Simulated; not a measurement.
# Li2CaF8HfLu2In6, PBE: a self-consistent calculation at fixed positions

Program: an electronic-structure code (development build), plane waves with its own PAW datasets. The cell is a stack of two films. It was generated, and needn't be a real material.

## Input

Lengths are in Å, energies in eV and positions fractional. Keys for the starting density, mixing and convergence are left out.

```yaml
crystal:
  lattice:
    - [4.921063, -0.022718, -0.008013]
    - [-0.022718, 4.697119, -0.000615]
    - [-0.024076, -0.001847, 14.843119]
  atoms:
    - { symbol: Li, position: [0.076962, 0.17212, 0.112208] }
    - { symbol: Ca, position: [0.577066, 0.662419, 0.109027] }
    - { symbol: F, position: [0.232872, 0.457819, 0.184222] }
    - { symbol: F, position: [0.788581, 0.32006, 0.035546] }
    - { symbol: F, position: [0.94586, 0.882639, 0.182104] }
    - { symbol: F, position: [0.371283, 0.025486, 0.039926] }
    - { symbol: F, position: [0.768512, 0.450628, 0.254173] }
    - { symbol: F, position: [0.290023, 0.346902, 0.369473] }
    - { symbol: F, position: [0.390501, 0.875889, 0.257865] }
    - { symbol: F, position: [0.867481, 0.971409, 0.371078] }
    - { symbol: Hf, position: [0.080917, 0.67448, 0.311683] }
    - { symbol: Li, position: [0.576366, 0.175976, 0.311626] }
    - { symbol: Lu, position: [0.921229, 0.504345, 0.506581] }
    - { symbol: Lu, position: [0.93424, 0.484869, 0.786744] }
    - { symbol: In, position: [0.434663, 0.487929, 0.650573] }
    - { symbol: In, position: [0.428619, 0.493934, 0.928146] }
    - { symbol: In, position: [0.434401, 0.996388, 0.509813] }
    - { symbol: In, position: [0.43787, 0.996344, 0.787196] }
    - { symbol: In, position: [0.930016, 0.002665, 0.648393] }
    - { symbol: In, position: [0.933014, 0.995749, 0.92505] }
kpoints:
  mp_grid: { grid: [4, 4, 2], shift: [0.5, 0.0, 0.0] }
magnetization:
  spin_polarized: false
scf:
  occupations: { method: fermi_dirac }
  lower_state_search: "off"
hamiltonian:
  pseudopotentials: { kind: paw }
  xc: pbe
basis:
  ecutwfc: 420
```

## Result

- Free energy: -87481.9549 eV per cell, -4374.0977 eV per atom (its zero depends on the PAW datasets)
- Energy extrapolated to zero smearing: -87481.8323 eV per cell
- Valence electrons: 226
- k-points at the start of the run: 16
- Spin: not polarised

Electrons near each atom are the smooth valence density's integral over a sphere (radii in Å: Li 1.40, Ca 1.40, F 0.96, Hf 1.40, Lu 1.40, In 1.40). The spheres may overlap, only waves up to 11 Å⁻¹ are summed, and the values aren't ionic charges.

| Atom | Electrons |
|---|---|
| Li 1 | 3.90 |
| Ca 2 | 8.57 |
| F 3 | 6.75 |
| F 4 | 6.72 |
| F 5 | 6.74 |
| F 6 | 6.70 |
| F 7 | 6.76 |
| F 8 | 6.74 |
| F 9 | 6.79 |
| F 10 | 6.76 |
| Hf 11 | 24.34 |
| Li 12 | 4.13 |
| Lu 13 | 22.80 |
| Lu 14 | 22.87 |
| In 15 | 11.52 |
| In 16 | 11.45 |
| In 17 | 11.44 |
| In 18 | 11.48 |
| In 19 | 11.54 |
| In 20 | 11.42 |

Long-wave Fourier components of the smooth valence density, as its integral over the cell times exp(-iG·r), in electrons:

| h k l | d, Å | Re | Im |
|---|---|---|---|
| 0 0 1 | 14.843 | -12.7 | -4.42 |
| 0 0 2 | 7.421 | -17.5 | 14.0 |
| 0 0 3 | 4.948 | -1.99 | 8.11 |
| 1 0 0 | 4.921 | 33.6 | 1.59 |
| 0 1 0 | 4.697 | -29.8 | 13.6 |
| 1 0 -1 | 4.675 | -3.98 | 6.82 |
| 1 0 1 | 4.666 | -32.7 | -4.88 |
| 0 1 -1 | 4.479 | -10.8 | -5.95 |
| 0 1 1 | 4.478 | 31.1 | -7.42 |
| 1 0 -2 | 4.107 | -20.7 | -7.48 |
| 1 0 2 | 4.095 | -8.57 | 28.4 |
| 0 1 -2 | 3.969 | 14.2 | -12.1 |
| 0 1 2 | 3.968 | 4.80 | -22.9 |
| 0 0 4 | 3.711 | 22.9 | -26.0 |

This state isn't known to be the ground state.
